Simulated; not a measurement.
# YAg2In, r2SCAN: a self-consistent calculation at fixed positions

Program: an electronic-structure code (development build), plane waves with its own PAW datasets. The cell is a known structure type with other elements put in, at an estimated volume. It was generated, and needn't be a real material.

## Input

Lengths are in Å, energies in eV and positions fractional. Keys for the starting density, mixing and convergence are left out.

```yaml
crystal:
  lattice:
    - [0.0, 3.530437, 3.530437]
    - [3.530437, 0.0, 3.530437]
    - [3.530437, 3.530437, 0.0]
  atoms:
    - { symbol: "Y", position: [0.5, 0.5, 0.5] }
    - { symbol: Ag, position: [0.25, 0.25, 0.25] }
    - { symbol: Ag, position: [0.75, 0.75, 0.75] }
    - { symbol: In, position: [0.0, 0.0, 0.0] }
kpoints:
  mp_grid: { grid: [5, 5, 5], shift: [0.0, 0.0, 0.0] }
magnetization:
  spin_polarized: false
scf:
  occupations: { method: fermi_dirac, width: 0.0161 }
  lower_state_search: "off"
hamiltonian:
  pseudopotentials: { kind: paw }
  xc: r2scan
basis:
  ecutwfc: 500
```

## Result

- Free energy: -24681.0360 eV per cell, -6170.2590 eV per atom (its zero depends on the PAW datasets)
- Energy extrapolated to zero smearing: -24681.0344 eV per cell
- Valence electrons: 62
- k-points at the start of the run: 10
- Spin: not polarised

Electrons near each atom are the smooth valence density's integral over a sphere (radii in Å: Y 1.40, Ag 1.40, In 1.40). The spheres may overlap, only waves up to 11 Å⁻¹ are summed, and the values aren't ionic charges.

| Atom | Electrons |
|---|---|
| Y 1 | 8.79 |
| Ag 2 | 18.10 |
| Ag 3 | 18.10 |
| In 4 | 11.43 |

Long-wave Fourier components of the smooth valence density, as the integral over the cell of the density times exp(-iG·r), in electrons:

| h k l | d, Å | Re | Im |
|---|---|---|---|
| 0 0 1 | 4.077 | 2.51 | 0.00 |
| 0 1 0 | 4.077 | 2.51 | 0.00 |
| 1 0 0 | 4.077 | 2.51 | 0.00 |
| 1 1 1 | 4.077 | 2.51 | 0.00 |
| 0 1 1 | 3.530 | -13.3 | 0.00 |
| 1 0 1 | 3.530 | -13.3 | 0.00 |
| 1 1 0 | 3.530 | -13.3 | 0.00 |
| 1 2 1 | 2.496 | 31.9 | 0.00 |
| 2 1 1 | 2.496 | 31.9 | 0.00 |
| 0 1 -1 | 2.496 | 31.9 | 0.00 |
| 1 0 -1 | 2.496 | 31.9 | 0.00 |
| 1 1 2 | 2.496 | 31.9 | 0.00 |
| 1 -1 0 | 2.496 | 31.9 | 0.00 |
| 0 1 2 | 2.129 | 1.94 | 0.00 |

This state isn't known to be the ground state.
